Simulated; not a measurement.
# Tb2Si4Pd4, PBE: a self-consistent calculation at fixed positions

Program: an electronic-structure code (development build), plane waves with its own PAW datasets. The cell is disordered. It was generated, and needn't be a real material.

## Input

Lengths are in Å, energies in eV and positions fractional. Keys for the starting density, mixing and convergence are left out.

```yaml
crystal:
  lattice:
    - [6.823832, -0.54248, -0.575606]
    - [-0.799644, 4.734453, 0.28374]
    - [-0.658435, 0.479498, 5.581847]
  atoms:
    - { symbol: Tb, position: [0.576391, 0.693312, 0.463052] }
    - { symbol: Tb, position: [0.340126, 0.661069, 0.908597] }
    - { symbol: Si, position: [0.900969, 0.993969, 0.761228] }
    - { symbol: Si, position: [0.187051, 0.084229, 0.041571] }
    - { symbol: Si, position: [0.763299, 0.715959, 0.072378] }
    - { symbol: Si, position: [0.077342, 0.640424, 0.23261] }
    - { symbol: Pd, position: [0.937227, 0.125123, 0.293227] }
    - { symbol: Pd, position: [0.593172, 0.21539, 0.041909] }
    - { symbol: Pd, position: [0.898985, 0.483499, 0.808312] }
    - { symbol: Pd, position: [0.313036, 0.105895, 0.473644] }
kpoints:
  mp_grid: { grid: [3, 4, 4], shift: [0.5, 0.0, 0.5] }
magnetization:
  spin_polarized: false
scf:
  occupations: { method: fermi_dirac }
  lower_state_search: "off"
hamiltonian:
  pseudopotentials: { kind: paw }
  xc: pbe
basis:
  ecutwfc: 420
```

## Result

- Free energy: -50313.5914 eV per cell, -5031.3591 eV per atom (its zero depends on the PAW datasets)
- Energy extrapolated to zero smearing: -50312.7850 eV per cell
- Valence electrons: 126
- k-points at the start of the run: 24
- Spin: not polarised

Electrons near each atom are the smooth valence density's integral over a sphere (radii in Å: Tb 1.40, Si 1.40, Pd 1.40). The spheres may overlap, only waves up to 11 Å⁻¹ are summed, and the values aren't ionic charges.

| Atom | Electrons |
|---|---|
| Tb 1 | 17.01 |
| Tb 2 | 17.12 |
| Si 3 | 3.81 |
| Si 4 | 3.86 |
| Si 5 | 4.05 |
| Si 6 | 3.70 |
| Pd 7 | 17.58 |
| Pd 8 | 17.41 |
| Pd 9 | 17.58 |
| Pd 10 | 17.33 |

Long-wave Fourier components of the smooth valence density, as its integral over the cell times exp(-iG·r), in electrons:

| h k l | d, Å | Re | Im |
|---|---|---|---|
| 1 0 0 | 6.555 | -8.93 | 4.09 |
| 0 0 1 | 5.483 | 4.62 | -4.04 |
| 0 1 0 | 4.628 | -0.09 | -5.93 |
| 1 0 -1 | 4.617 | -1.78 | 5.26 |
| 1 -1 0 | 4.252 | -5.36 | 3.21 |
| 1 0 1 | 3.887 | 5.06 | 5.77 |
| 1 -1 -1 | 3.786 | -37.5 | 15.3 |
| 0 1 1 | 3.759 | -29.6 | -28.6 |
| 1 1 0 | 3.438 | 6.15 | -19.8 |
| 0 1 -1 | 3.349 | -1.10 | 19.1 |
| 2 0 0 | 3.277 | 9.23 | 18.5 |
| 2 0 -1 | 3.056 | 13.3 | 9.10 |
| 1 -1 1 | 3.051 | -20.3 | -17.2 |
| 2 -1 0 | 3.009 | -5.06 | 1.33 |

This state isn't known to be the ground state.
